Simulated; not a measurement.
# Cs2YCl6Na, Hartree-Fock: a self-consistent calculation at fixed positions

Program: an electronic-structure code (development build), plane waves with its own PAW datasets. The cell is strained, with displaced atoms. It was generated, and needn't be a real material.

## Input

Lengths are in Å, energies in eV and positions fractional. Keys for the starting density, mixing and convergence are left out.

```yaml
crystal:
  lattice:
    - [-0.008401, 5.528009, 5.480672]
    - [5.518016, 0.040017, 5.432255]
    - [5.527129, 5.488704, 0.030904]
  atoms:
    - { symbol: Cs, position: [0.303688, 0.23012, 0.239391] }
    - { symbol: Cs, position: [0.814353, 0.712988, 0.730241] }
    - { symbol: "Y", position: [0.010077, 0.971341, 0.008624] }
    - { symbol: Cl, position: [0.724864, 0.196991, 0.301901] }
    - { symbol: Cl, position: [0.217392, 0.759502, 0.275552] }
    - { symbol: Cl, position: [0.265966, 0.784129, 0.743785] }
    - { symbol: Cl, position: [0.753069, 0.191258, 0.74713] }
    - { symbol: Cl, position: [0.239166, 0.24485, 0.784572] }
    - { symbol: Cl, position: [0.731811, 0.773425, 0.26345] }
    - { symbol: Na, position: [0.473903, 0.481996, 0.483898] }
kpoints:
  mp_grid: { grid: [2, 2, 2], shift: [0, 0, 0] }
magnetization:
  spin_polarized: false
scf:
  occupations: { method: fermi_dirac }
hamiltonian:
  pseudopotentials: { kind: paw }
  xc: hf
basis:
  ecutwfc: 420
```

## Result

The hybrid ran on the mesh above. Its free energy and density were then corrected to a 3×3×3 mesh, by adding the change that a PBE run showed between the two meshes.

- Free energy: -22907.5356 eV per cell, -2290.7536 eV per atom (its zero depends on the PAW datasets)
- Valence electrons: 80
- k-points at the start of the run: 8
- Spin: not polarised

Electrons near each atom are the smooth valence density's integral over a sphere (radii in Å: Cs 1.40, Y 1.40, Cl 1.28, Na 1.40). The spheres may overlap, only waves up to 11 Å⁻¹ are summed, and the values aren't ionic charges.

| Atom | Electrons |
|---|---|
| Cs 1 | 6.66 |
| Cs 2 | 6.66 |
| Y 3 | 8.55 |
| Cl 4 | 6.29 |
| Cl 5 | 6.32 |
| Cl 6 | 6.31 |
| Cl 7 | 6.26 |
| Cl 8 | 6.30 |
| Cl 9 | 6.30 |
| Na 10 | 8.27 |

Long-wave Fourier components of the smooth valence density, as its integral over the cell times exp(-iG·r), in electrons:

| h k l | d, Å | Re | Im |
|---|---|---|---|
| 1 0 0 | 6.371 | 0.52 | -1.84 |
| 1 1 1 | 6.358 | 2.08 | -3.07 |
| 0 0 1 | 6.310 | -2.38 | -1.02 |
| 0 1 0 | 6.296 | 6.75 | 0.91 |
| 0 1 1 | 5.527 | 14.9 | -1.10 |
| 1 0 1 | 5.488 | 15.3 | 2.15 |
| 1 1 0 | 5.441 | 13.8 | 8.86 |
| 1 1 2 | 3.894 | 12.5 | 1.83 |
| 1 -1 0 | 3.894 | 12.0 | -3.66 |
| 2 1 1 | 3.892 | 10.8 | -2.83 |
| 1 0 -1 | 3.883 | 12.6 | -6.00 |
| 1 2 1 | 3.871 | 12.1 | 10.2 |
| 0 1 -1 | 3.836 | 12.1 | 1.08 |
| 1 -1 -1 | 3.333 | 1.22 | -0.26 |

This state isn't known to be the ground state.
